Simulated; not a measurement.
# ZnS, r2SCAN: a self-consistent calculation at fixed positions

Program: an electronic-structure code (development build), plane waves with its own PAW datasets. The cell is strained, with displaced atoms. It was generated, and needn't be a real material.

## Input

Lengths are in Å, energies in eV and positions fractional. Keys for the starting density, mixing and convergence are left out.

```yaml
crystal:
  lattice:
    - [0.000139, 2.695972, 2.696178]
    - [2.695851, 0.000318, 2.695999]
    - [2.695468, 2.69541, 0.000701]
  atoms:
    - { symbol: Zn, position: [0.300597, 0.224822, 0.202627] }
    - { symbol: S, position: [0.013326, 0.950988, 0.019501] }
kpoints:
  mp_grid: { grid: [6, 6, 6], shift: [0.0, 0.0, 0.0] }
magnetization:
  spin_polarized: false
scf:
  occupations: { method: fermi_dirac }
  lower_state_search: "off"
hamiltonian:
  pseudopotentials: { kind: paw }
  xc: r2scan
basis:
  ecutwfc: 500
```

## Result

- Free energy: -4233.3401 eV per cell, -2116.6701 eV per atom (its zero depends on the PAW datasets)
- Energy extrapolated to zero smearing: -4233.3401 eV per cell
- Valence electrons: 18
- k-points at the start of the run: 112
- Spin: not polarised

Electrons near each atom are the smooth valence density's integral over a sphere (radii in Å: Zn 1.40, S 1.32). The spheres may overlap, only waves up to 11 Å⁻¹ are summed, and the values aren't ionic charges.

| Atom | Electrons |
|---|---|
| Zn 1 | 11.51 |
| S 2 | 5.51 |

Long-wave Fourier components of the smooth valence density, as its integral over the cell times exp(-iG·r), in electrons:

| h k l | d, Å | Re | Im |
|---|---|---|---|
| 1 1 1 | 3.113 | 1.65 | 8.78 |
| 1 0 0 | 3.113 | 0.16 | -8.37 |
| 0 1 0 | 3.113 | 4.06 | -7.60 |
| 0 0 1 | 3.112 | 5.31 | -8.54 |
| 1 1 0 | 2.696 | -5.74 | 1.75 |
| 0 1 1 | 2.696 | -5.01 | -3.10 |
| 1 0 1 | 2.696 | -5.83 | -0.28 |
| 2 1 1 | 1.906 | 6.67 | -1.10 |
| 1 2 1 | 1.906 | 6.45 | 2.03 |
| 1 -1 0 | 1.906 | 6.03 | -3.06 |
| 1 1 2 | 1.906 | 6.21 | 2.62 |
| 1 0 -1 | 1.906 | 5.64 | -3.57 |
| 0 1 -1 | 1.906 | 6.67 | -0.64 |
| 2 2 1 | 1.626 | -0.06 | -5.24 |

This state isn't known to be the ground state.
